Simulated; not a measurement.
# Os2As4, PBE: a self-consistent calculation at fixed positions

Program: an electronic-structure code (development build), plane waves with its own PAW datasets. The cell is strained, with displaced atoms. It was generated, and needn't be a real material.

## Input

Lengths are in Å, energies in eV and positions fractional. Keys for the starting density, mixing and convergence are left out.

```yaml
crystal:
  lattice:
    - [5.574965, -0.116249, -0.032891]
    - [-0.132972, 6.414676, 0.00687]
    - [-0.018311, 0.003343, 2.998621]
  atoms:
    - { symbol: Os, position: [0.992946, 0.006408, 0.006726] }
    - { symbol: Os, position: [0.494859, 0.479718, 0.496317] }
    - { symbol: As, position: [0.171746, 0.368522, 0.981275] }
    - { symbol: As, position: [0.8496, 0.635104, 0.002674] }
    - { symbol: As, position: [0.680317, 0.13808, 0.502844] }
    - { symbol: As, position: [0.31944, 0.872054, 0.513267] }
kpoints:
  mp_grid: { grid: [3, 3, 6], shift: [0.5, 0.0, 0.5] }
magnetization:
  spin_polarized: false
scf:
  occupations: { method: fermi_dirac, width: 0.0262 }
  lower_state_search: "off"
hamiltonian:
  pseudopotentials: { kind: paw }
  xc: pbe
basis:
  ecutwfc: 420
```

## Result

- Free energy: -42194.3633 eV per cell, -7032.3939 eV per atom (its zero depends on the PAW datasets)
- Energy extrapolated to zero smearing: -42194.3633 eV per cell
- Valence electrons: 92
- k-points at the start of the run: 27
- Spin: not polarised

Electrons near each atom are the smooth valence density's integral over a sphere (radii in Å: Os 1.40, As 1.40). The spheres may overlap, only waves up to 11 Å⁻¹ are summed, and the values aren't ionic charges.

| Atom | Electrons |
|---|---|
| Os 1 | 15.08 |
| Os 2 | 14.96 |
| As 3 | 14.40 |
| As 4 | 14.16 |
| As 5 | 14.32 |
| As 6 | 14.13 |

Long-wave Fourier components of the smooth valence density, as the integral over the cell of the density times exp(-iG·r), in electrons:

| h k l | d, Å | Re | Im |
|---|---|---|---|
| 0 1 0 | 6.410 | 0.13 | -2.73 |
| 1 0 0 | 5.571 | 2.73 | -0.79 |
| 1 -1 0 | 4.294 | 7.50 | -1.23 |
| 1 1 0 | 4.121 | 9.15 | 3.48 |
| 0 2 0 | 3.205 | 14.7 | 1.89 |
| 0 0 1 | 2.998 | -0.02 | 1.42 |
| 1 -2 0 | 2.829 | -33.4 | 2.66 |
| 2 0 0 | 2.785 | -3.85 | 2.40 |
| 1 2 0 | 2.730 | 32.6 | -5.08 |
| 0 1 1 | 2.718 | -8.32 | 1.18 |
| 0 1 -1 | 2.714 | -9.22 | 1.48 |
| 1 0 -1 | 2.654 | 31.8 | 0.14 |
| 1 0 1 | 2.627 | 34.7 | -0.12 |
| 2 -1 0 | 2.595 | 19.7 | -0.58 |

This state isn't known to be the ground state.
